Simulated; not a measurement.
# GeClBa2, a composed functional: a self-consistent calculation at fixed positions

Program: an electronic-structure code (development build), plane waves with its own PAW datasets. The cell is a known structure type with other elements put in, then strained and with its atoms displaced. It was generated, and needn't be a real material.

## Input

Lengths are in Å, energies in eV and positions fractional. Keys for the starting density, mixing and convergence are left out.

```yaml
crystal:
  lattice:
    - [2.338529, 4.05719, -0.019574]
    - [-2.305543, 4.038146, -0.029269]
    - [-2.30069, 1.293602, 7.691024]
  atoms:
    - { symbol: Ge, position: [0.491225, 0.987938, 0.513244] }
    - { symbol: Cl, position: [0.012258, 0.983748, 0.995747] }
    - { symbol: Ba, position: [0.261578, 0.476965, 0.748] }
    - { symbol: Ba, position: [0.77173, 0.473549, 0.272632] }
kpoints:
  mp_grid: { grid: [3, 3, 1], shift: [0, 0, 0] }
magnetization:
  spin_polarized: false
scf:
  occupations: { method: fermi_dirac, width: 0.0184 }
hamiltonian:
  pseudopotentials: { kind: paw }
  xc:
    exchange: hjs_pbesol
    correlation: pbesol
    exx: { coeff: 0.212, omega: 0.23 }
basis:
  ecutwfc: 420
```

## Result

The hybrid ran on the mesh above. Its free energy and density were then corrected to a 5×5×3 mesh, by adding the change that a PBEsol run showed between the two meshes.

- Free energy: -17107.8628 eV per cell, -4276.9657 eV per atom (its zero depends on the PAW datasets)
- Valence electrons: 41
- k-points at the start of the run: 5
- Spin: not polarised

Electrons near each atom are the smooth valence density's integral over a sphere (radii in Å: Ge 1.40, Cl 1.28, Ba 1.40). The spheres may overlap, only waves up to 11 Å⁻¹ are summed, and the values aren't ionic charges.

| Atom | Electrons |
|---|---|
| Ge 1 | 12.85 |
| Cl 2 | 6.21 |
| Ba 3 | 7.36 |
| Ba 4 | 7.35 |

Long-wave Fourier components of the smooth valence density, as its integral over the cell times exp(-iG·r), in electrons:

| h k l | d, Å | Re | Im |
|---|---|---|---|
| 0 0 1 | 7.704 | -8.25 | 1.37 |
| 1 1 0 | 3.995 | -6.57 | -1.36 |
| 1 0 0 | 3.980 | -6.08 | -1.05 |
| 0 1 1 | 3.948 | -5.81 | 0.76 |
| 0 0 2 | 3.852 | 5.73 | -0.28 |
| 1 0 -1 | 3.818 | 5.76 | 1.42 |
| 1 1 1 | 3.805 | 5.96 | 0.90 |
| 0 1 0 | 3.803 | 6.00 | -0.20 |
| 1 1 -1 | 3.334 | 22.2 | 3.12 |
| 1 0 1 | 3.309 | 22.1 | -1.81 |
| 0 1 2 | 3.282 | 22.0 | -0.11 |
| 1 0 -2 | 3.046 | -5.04 | -2.57 |
| 0 1 -1 | 3.045 | -5.44 | -1.14 |
| 1 1 2 | 3.027 | -4.95 | 0.54 |

This state isn't known to be the ground state.
